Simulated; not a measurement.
# Cu4S8Y4, PBEsol: a self-consistent calculation at fixed positions

Program: an electronic-structure code (development build), plane waves with its own PAW datasets. The cell is strained, with displaced atoms. It was generated, and needn't be a real material.

## Input

Lengths are in Å, energies in eV and positions fractional. Keys for the starting density, mixing and convergence are left out.

```yaml
crystal:
  lattice:
    - [12.736671, -0.263775, 0.063253]
    - [-0.07806, 4.051405, 0.012561]
    - [0.029578, 0.019848, 6.298659]
  atoms:
    - { symbol: Cu, position: [0.448536, 0.244224, 0.380519] }
    - { symbol: Cu, position: [0.054366, 0.730782, 0.88932] }
    - { symbol: Cu, position: [0.946518, 0.241853, 0.102089] }
    - { symbol: Cu, position: [0.553905, 0.723195, 0.582726] }
    - { symbol: S, position: [0.469493, 0.273774, 0.754807] }
    - { symbol: S, position: [0.039645, 0.744777, 0.252524] }
    - { symbol: S, position: [0.967263, 0.263674, 0.748273] }
    - { symbol: S, position: [0.521353, 0.764728, 0.234948] }
    - { symbol: "Y", position: [0.135515, 0.255847, 0.492776] }
    - { symbol: "Y", position: [0.363377, 0.730138, 0.976713] }
    - { symbol: "Y", position: [0.636503, 0.2619, 0.994526] }
    - { symbol: "Y", position: [0.859789, 0.74235, 0.502581] }
    - { symbol: S, position: [0.291684, 0.245868, 0.239527] }
    - { symbol: S, position: [0.213234, 0.757244, 0.733224] }
    - { symbol: S, position: [0.79561, 0.275547, 0.272065] }
    - { symbol: S, position: [0.691827, 0.711927, 0.761691] }
kpoints:
  mp_grid: { grid: [2, 5, 3], shift: [0.0, 0.5, 0.0] }
magnetization:
  spin_polarized: false
scf:
  occupations: { method: fermi_dirac }
  lower_state_search: "off"
hamiltonian:
  pseudopotentials: { kind: paw }
  xc: pbesol
basis:
  ecutwfc: 420
```

## Result

- Free energy: -48635.8143 eV per cell, -3039.7384 eV per atom (its zero depends on the PAW datasets)
- Energy extrapolated to zero smearing: -48635.8142 eV per cell
- Valence electrons: 168
- k-points at the start of the run: 16
- Spin: not polarised

Electrons near each atom are the smooth valence density's integral over a sphere (radii in Å: Cu 1.40, S 1.32, Y 1.40). The spheres may overlap, only waves up to 11 Å⁻¹ are summed, and the values aren't ionic charges.

| Atom | Electrons |
|---|---|
| Cu 1 | 18.74 |
| Cu 2 | 18.69 |
| Cu 3 | 18.70 |
| Cu 4 | 18.88 |
| S 5 | 5.48 |
| S 6 | 5.44 |
| S 7 | 5.49 |
| S 8 | 5.53 |
| Y 9 | 8.90 |
| Y 10 | 8.95 |
| Y 11 | 8.96 |
| Y 12 | 8.88 |
| S 13 | 5.51 |
| S 14 | 5.52 |
| S 15 | 5.54 |
| S 16 | 5.66 |

Long-wave Fourier components of the smooth valence density, as its integral over the cell times exp(-iG·r), in electrons:

| h k l | d, Å | Re | Im |
|---|---|---|---|
| 1 0 0 | 12.729 | -0.98 | -0.52 |
| 2 0 0 | 6.364 | 51.7 | -0.86 |
| 0 0 1 | 6.298 | -0.64 | -1.19 |
| 1 0 1 | 5.667 | 29.2 | 0.92 |
| 1 0 -1 | 5.623 | 28.6 | -3.01 |
| 2 0 1 | 4.499 | 27.0 | -0.28 |
| 2 0 -1 | 4.455 | -26.0 | 3.72 |
| 3 0 0 | 4.243 | -0.83 | 0.28 |
| 0 1 0 | 4.049 | -7.22 | -0.39 |
| 1 -1 0 | 3.904 | 0.57 | -0.99 |
| 1 1 0 | 3.814 | 2.16 | -2.07 |
| 3 0 1 | 3.535 | 46.9 | 3.71 |
| 3 0 -1 | 3.503 | 47.9 | -5.82 |
| 2 -1 0 | 3.480 | -28.0 | 3.85 |

This state isn't known to be the ground state.
